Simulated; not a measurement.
# Tl4Pd2Sr2, PBEsol: a self-consistent calculation at fixed positions

Program: an electronic-structure code (development build), plane waves with its own PAW datasets. The cell is strained, with displaced atoms. It was generated, and needn't be a real material.

## Input

Lengths are in Å, energies in eV and positions fractional. Keys for the starting density, mixing and convergence are left out.

```yaml
crystal:
  lattice:
    - [4.460798, -0.009327, -0.15843]
    - [2.241818, -5.402563, -0.026283]
    - [0.287118, 0.078359, -7.958229]
  atoms:
    - { symbol: Tl, position: [0.119933, 0.736066, 0.445993] }
    - { symbol: Tl, position: [0.883487, 0.268498, 0.94112] }
    - { symbol: Tl, position: [0.879688, 0.295897, 0.553139] }
    - { symbol: Tl, position: [0.189621, 0.699836, 0.073177] }
    - { symbol: Pd, position: [0.26322, 0.459729, 0.7507] }
    - { symbol: Pd, position: [0.723092, 0.549955, 0.254562] }
    - { symbol: Sr, position: [0.445009, 0.132998, 0.24595] }
    - { symbol: Sr, position: [0.574556, 0.873055, 0.734158] }
kpoints:
  mp_grid: { grid: [5, 4, 3], shift: [0.0, 0.5, 0.5] }
magnetization:
  spin_polarized: false
scf:
  occupations: { method: fermi_dirac }
  lower_state_search: "off"
hamiltonian:
  pseudopotentials: { kind: paw }
  xc: pbesol
basis:
  ecutwfc: 420
```

## Result

- Free energy: -65983.7458 eV per cell, -8247.9682 eV per atom (its zero depends on the PAW datasets)
- Energy extrapolated to zero smearing: -65983.6846 eV per cell
- Valence electrons: 108
- k-points at the start of the run: 30
- Spin: not polarised

Electrons near each atom are the smooth valence density's integral over a sphere (radii in Å: Tl 1.40, Pd 1.40, Sr 1.40). The spheres may overlap, only waves up to 11 Å⁻¹ are summed, and the values aren't ionic charges.

| Atom | Electrons |
|---|---|
| Tl 1 | 11.44 |
| Tl 2 | 11.39 |
| Tl 3 | 11.42 |
| Tl 4 | 11.42 |
| Pd 5 | 17.31 |
| Pd 6 | 17.36 |
| Sr 7 | 8.08 |
| Sr 8 | 8.08 |

Long-wave Fourier components of the smooth valence density, as its integral over the cell times exp(-iG·r), in electrons:

| h k l | d, Å | Re | Im |
|---|---|---|---|
| 0 0 1 | 7.942 | -1.75 | -1.05 |
| 0 1 0 | 5.397 | -28.2 | 0.67 |
| 0 1 -1 | 4.506 | -12.5 | -2.00 |
| 0 1 1 | 4.423 | 11.8 | -1.57 |
| 1 1 0 | 4.123 | 6.07 | -1.69 |
| 1 0 0 | 4.108 | 8.34 | -1.79 |
| 0 0 2 | 3.971 | -14.2 | -1.60 |
| 1 0 1 | 3.764 | 10.4 | -0.24 |
| 1 1 1 | 3.751 | -10.2 | -2.33 |
| 1 1 -1 | 3.575 | 14.7 | 2.19 |
| 1 0 -1 | 3.544 | -15.2 | -4.69 |
| 0 1 -2 | 3.229 | 10.8 | -2.03 |
| 0 1 2 | 3.168 | 14.4 | -0.97 |
| 1 0 2 | 2.966 | 21.8 | 1.60 |

This state isn't known to be the ground state.
